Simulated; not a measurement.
# O2Er2Se, revPBE: a self-consistent calculation at fixed positions

Program: an electronic-structure code (development build), plane waves with its own PAW datasets. The cell matches entry 2310837 of the Crystallography Open Database, at 0.994 times its volume per atom.

## Input

Lengths are in Å, energies in eV and positions fractional. Keys for the starting density, mixing and convergence are left out.

```yaml
crystal:
  lattice:
    - [3.78460143, 0.0, 0.0]
    - [-1.89230071, 3.27756264, 0.0]
    - [0.0, 0.0, 6.72984373]
  atoms:
    - { symbol: O, position: [0.3333, 0.6667, 0.62] }
    - { symbol: O, position: [0.6667, 0.3333, 0.38] }
    - { symbol: Er, position: [0.3333, 0.6667, 0.29] }
    - { symbol: Er, position: [0.6667, 0.3333, 0.71] }
    - { symbol: Se, position: [0.0, 0.0, 0.0] }
kpoints:
  mp_grid: { grid: [6, 6, 3], shift: [0.0, 0.0, 0.5] }
magnetization:
  spin_polarized: false
scf:
  occupations: { method: gaussian, width: 0.1642 }
  lower_state_search: "off"
hamiltonian:
  pseudopotentials: { kind: paw }
  xc: revpbe
basis:
  ecutwfc: 420
```

## Result

- Free energy: -30807.2851 eV per cell, -6161.4570 eV per atom (its zero depends on the PAW datasets)
- Energy extrapolated to zero smearing: -30807.0299 eV per cell
- Valence electrons: 72
- k-points at the start of the run: 34
- Spin: not polarised

Electrons near each atom are the smooth valence density's integral over a sphere (radii in Å: O 0.95, Er 1.40, Se 1.40). The spheres may overlap, only waves up to 11 Å⁻¹ are summed, and the values aren't ionic charges.

| Atom | Electrons |
|---|---|
| O 1 | 5.71 |
| O 2 | 5.71 |
| Er 3 | 20.14 |
| Er 4 | 20.14 |
| Se 5 | 15.17 |

Long-wave Fourier components of the smooth valence density, as its integral over the cell times exp(-iG·r), in electrons:

| h k l | d, Å | Re | Im |
|---|---|---|---|
| 0 0 1 | 6.730 | -3.47 | 0.00 |
| 0 0 2 | 3.365 | -14.9 | 0.00 |
| 0 1 0 | 3.278 | -8.62 | 0.00 |
| 1 0 0 | 3.278 | -8.62 | 0.00 |
| 1 -1 0 | 3.278 | -8.64 | 0.00 |
| 0 1 1 | 2.947 | 36.4 | 0.00 |
| 0 1 -1 | 2.947 | -1.06 | 0.00 |
| 1 0 1 | 2.947 | -1.06 | 0.00 |
| 1 0 -1 | 2.947 | 36.4 | 0.00 |
| 1 -1 1 | 2.947 | 36.4 | 0.00 |
| 1 -1 -1 | 2.947 | -1.05 | 0.00 |
| 0 1 2 | 2.348 | 15.7 | 0.00 |
| 0 1 -2 | 2.348 | 23.0 | 0.00 |
| 1 0 2 | 2.348 | 23.0 | 0.00 |

This state isn't known to be the ground state.
